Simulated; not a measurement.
# Zr4, a composed functional: a self-consistent calculation at fixed positions

Program: an electronic-structure code (development build), plane waves with its own PAW datasets. The cell is a known structure type with other elements put in, then strained and with its atoms displaced. It was generated, and needn't be a real material.

## Input

Lengths are in Å, energies in eV and positions fractional. Keys for the starting density, mixing and convergence are left out.

```yaml
crystal:
  lattice:
    - [4.269992, 0.001885, -0.01031]
    - [0.001885, 4.268237, 0.008211]
    - [-0.01031, 0.008211, 4.274178]
  atoms:
    - { symbol: Zr, position: [0.987126, 0.545269, 0.540089] }
    - { symbol: Zr, position: [0.488306, 0.03005, 0.519673] }
    - { symbol: Zr, position: [0.508181, 0.527612, 0.980747] }
    - { symbol: Zr, position: [0.003261, 0.994993, 0.995063] }
kpoints:
  mp_grid: { grid: [3, 3, 3], shift: [0, 0, 0] }
magnetization:
  spin_polarized: false
scf:
  occupations: { method: fermi_dirac }
hamiltonian:
  pseudopotentials: { kind: paw }
  xc: { preset: r2scan0, exx: 0.375 }
basis:
  ecutwfc: 500
```

## Result

The hybrid ran on the mesh above. Its free energy and density were then corrected to a 4×4×4 mesh, by adding the change that an r2SCAN run showed between the two meshes.

- Free energy: -16773.4938 eV per cell, -4193.3734 eV per atom (its zero depends on the PAW datasets)
- Valence electrons: 48
- k-points at the start of the run: 14
- Spin: not polarised

Electrons near each atom are the smooth valence density's integral over a sphere (radii in Å: Zr 1.40). The spheres may overlap, only waves up to 11 Å⁻¹ are summed, and the values aren't ionic charges.

| Atom | Electrons |
|---|---|
| Zr 1 | 10.36 |
| Zr 2 | 10.31 |
| Zr 3 | 10.35 |
| Zr 4 | 10.34 |

Long-wave Fourier components of the smooth valence density, as its integral over the cell times exp(-iG·r), in electrons:

| h k l | d, Å | Re | Im |
|---|---|---|---|
| 0 0 1 | 4.274 | 0.27 | 4.44 |
| 1 0 0 | 4.270 | 0.00 | 0.33 |
| 0 1 0 | 4.268 | 0.31 | 2.52 |
| 1 0 -1 | 3.028 | 0.28 | -0.06 |
| 0 1 1 | 3.026 | -0.54 | -0.53 |
| 1 1 0 | 3.020 | 0.00 | 0.61 |
| 1 -1 0 | 3.017 | 0.54 | -3.20 |
| 0 1 -1 | 3.014 | 0.26 | 1.90 |
| 1 0 1 | 3.014 | 0.10 | 0.36 |
| 1 -1 -1 | 2.472 | 16.8 | 3.92 |
| 1 1 -1 | 2.467 | 17.6 | -1.35 |
| 1 1 1 | 2.466 | 17.3 | -3.31 |
| 1 -1 1 | 2.458 | 17.7 | 2.10 |
| 0 0 2 | 2.137 | 13.6 | -1.51 |

This state isn't known to be the ground state.
